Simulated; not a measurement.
# In2O2F2, a composed functional: a self-consistent calculation at fixed positions

Program: an electronic-structure code (development build), plane waves with its own PAW datasets. The cell is a known structure type with other elements put in, then strained and with its atoms displaced. It was generated, and needn't be a real material.

## Input

Lengths are in Å, energies in eV and positions fractional. Keys for the starting density, mixing and convergence are left out.

```yaml
crystal:
  lattice:
    - [3.410892, -0.056177, -0.017051]
    - [-0.056022, 3.482146, 0.025481]
    - [-0.036127, 0.054139, 7.202948]
  atoms:
    - { symbol: In, position: [0.009934, 0.496704, 0.0732] }
    - { symbol: In, position: [0.510604, 0.024995, 0.922602] }
    - { symbol: O, position: [0.011517, 0.017103, 0.928612] }
    - { symbol: O, position: [0.509399, 0.53893, 0.069714] }
    - { symbol: F, position: [0.005724, 0.010138, 0.280554] }
    - { symbol: F, position: [0.458906, 0.444112, 0.696977] }
kpoints:
  mp_grid: { grid: [5, 5, 3], shift: [0.5, 0.5, 0.0] }
magnetization:
  spin_polarized: false
scf:
  occupations: { method: fermi_dirac }
  lower_state_search: "off"
hamiltonian:
  pseudopotentials: { kind: paw }
  xc: { exchange: r2scan, correlation: pbesol }
basis:
  ecutwfc: 500
```

## Result

- Free energy: -13995.1042 eV per cell, -2332.5174 eV per atom (its zero depends on the PAW datasets)
- Energy extrapolated to zero smearing: -13995.1042 eV per cell
- Valence electrons: 52
- k-points at the start of the run: 38
- Spin: not polarised

Electrons near each atom are the smooth valence density's integral over a sphere (radii in Å: In 1.40, O 0.95, F 0.96). The spheres may overlap, only waves up to 11 Å⁻¹ are summed, and the values aren't ionic charges.

| Atom | Electrons |
|---|---|
| In 1 | 13.44 |
| In 2 | 13.46 |
| O 3 | 6.35 |
| O 4 | 6.33 |
| F 5 | 6.73 |
| F 6 | 6.71 |

Long-wave Fourier components of the smooth valence density, as its integral over the cell times exp(-iG·r), in electrons:

| h k l | d, Å | Re | Im |
|---|---|---|---|
| 0 0 1 | 7.202 | 27.0 | 0.08 |
| 0 0 2 | 3.601 | 6.26 | -1.15 |
| 0 1 0 | 3.481 | 0.38 | -3.27 |
| 1 0 0 | 3.409 | 0.19 | -1.74 |
| 0 1 1 | 3.152 | 3.29 | 0.36 |
| 0 1 -1 | 3.116 | -2.14 | -0.22 |
| 1 0 -1 | 3.093 | -0.20 | 14.1 |
| 1 0 1 | 3.070 | 1.76 | -13.1 |
| 0 1 2 | 2.521 | -0.34 | 22.6 |
| 1 0 -2 | 2.488 | 0.35 | 0.54 |
| 0 1 -2 | 2.485 | -2.13 | -19.6 |
| 1 -1 0 | 2.476 | 5.22 | 0.51 |
| 1 0 2 | 2.464 | -1.53 | 1.73 |
| 0 0 3 | 2.401 | 10.5 | 1.51 |

This state isn't known to be the ground state.
